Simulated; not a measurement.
# K2Cu2O4, r2SCAN: a self-consistent calculation at fixed positions

Program: an electronic-structure code (development build), plane waves with its own PAW datasets. The cell matches entry 1527505 of the Crystallography Open Database, at 0.978 times its volume per atom.

## Input

Lengths are in Å, energies in eV and positions fractional. Keys for the starting density, mixing and convergence are left out.

```yaml
crystal:
  lattice:
    - [2.16877578, 5.83137653, 0.0]
    - [2.16877578, -5.83137653, 0.0]
    - [0.0, 0.0, -5.37975503]
  atoms:
    - { symbol: K, position: [0.3, 0.7, 0.75] }
    - { symbol: K, position: [0.7, 0.3, 0.25] }
    - { symbol: Cu, position: [0.0, 0.0, 0.75] }
    - { symbol: Cu, position: [0.0, 0.0, 0.25] }
    - { symbol: O, position: [0.106, 0.894, 0.0] }
    - { symbol: O, position: [0.894, 0.106, 0.5] }
    - { symbol: O, position: [0.894, 0.106, 0.0] }
    - { symbol: O, position: [0.106, 0.894, 0.5] }
kpoints:
  mp_grid: { grid: [5, 5, 4], shift: [0.0, 0.0, 0.0] }
magnetization:
  spin_polarized: false
scf:
  occupations: { method: tetrahedron }
hamiltonian:
  pseudopotentials: { kind: paw }
  xc: r2scan
basis:
  ecutwfc: 500
```

## Result

- Free energy: -18620.6206 eV per cell, -2327.5776 eV per atom (its zero depends on the PAW datasets)
- Valence electrons: 80
- k-points at the start of the run: 27
- Spin: not polarised

Electrons near each atom are the smooth valence density's integral over a sphere (radii in Å: K 1.40, Cu 1.40, O 0.95). The spheres may overlap, only waves up to 11 Å⁻¹ are summed, and the values aren't ionic charges.

| Atom | Electrons |
|---|---|
| K 1 | 7.89 |
| K 2 | 7.89 |
| Cu 3 | 19.89 |
| Cu 4 | 19.89 |
| O 5 | 5.66 |
| O 6 | 5.66 |
| O 7 | 5.66 |
| O 8 | 5.66 |

Long-wave Fourier components of the smooth valence density, as its integral over the cell times exp(-iG·r), in electrons:

| h k l | d, Å | Re | Im |
|---|---|---|---|
| 1 -1 0 | 5.831 | 28.1 | 0.00 |
| 0 1 0 | 4.066 | 44.6 | 0.00 |
| 1 0 0 | 4.066 | 44.6 | 0.00 |
| 1 -1 1 | 3.954 | -7.32 | 0.00 |
| 1 -1 -1 | 3.954 | 7.32 | 0.00 |
| 0 1 1 | 3.244 | -10.3 | 0.00 |
| 0 1 -1 | 3.244 | 10.3 | 0.00 |
| 1 0 1 | 3.244 | 10.3 | 0.00 |
| 1 0 -1 | 3.244 | -10.3 | 0.00 |
| 2 -2 0 | 2.916 | 15.5 | 0.00 |
| 1 -2 0 | 2.895 | 28.9 | 0.00 |
| 2 -1 0 | 2.895 | 28.9 | 0.00 |
| 0 0 2 | 2.690 | -19.6 | 0.00 |
| 2 -2 1 | 2.563 | 8.22 | 0.00 |

This state isn't known to be the ground state.
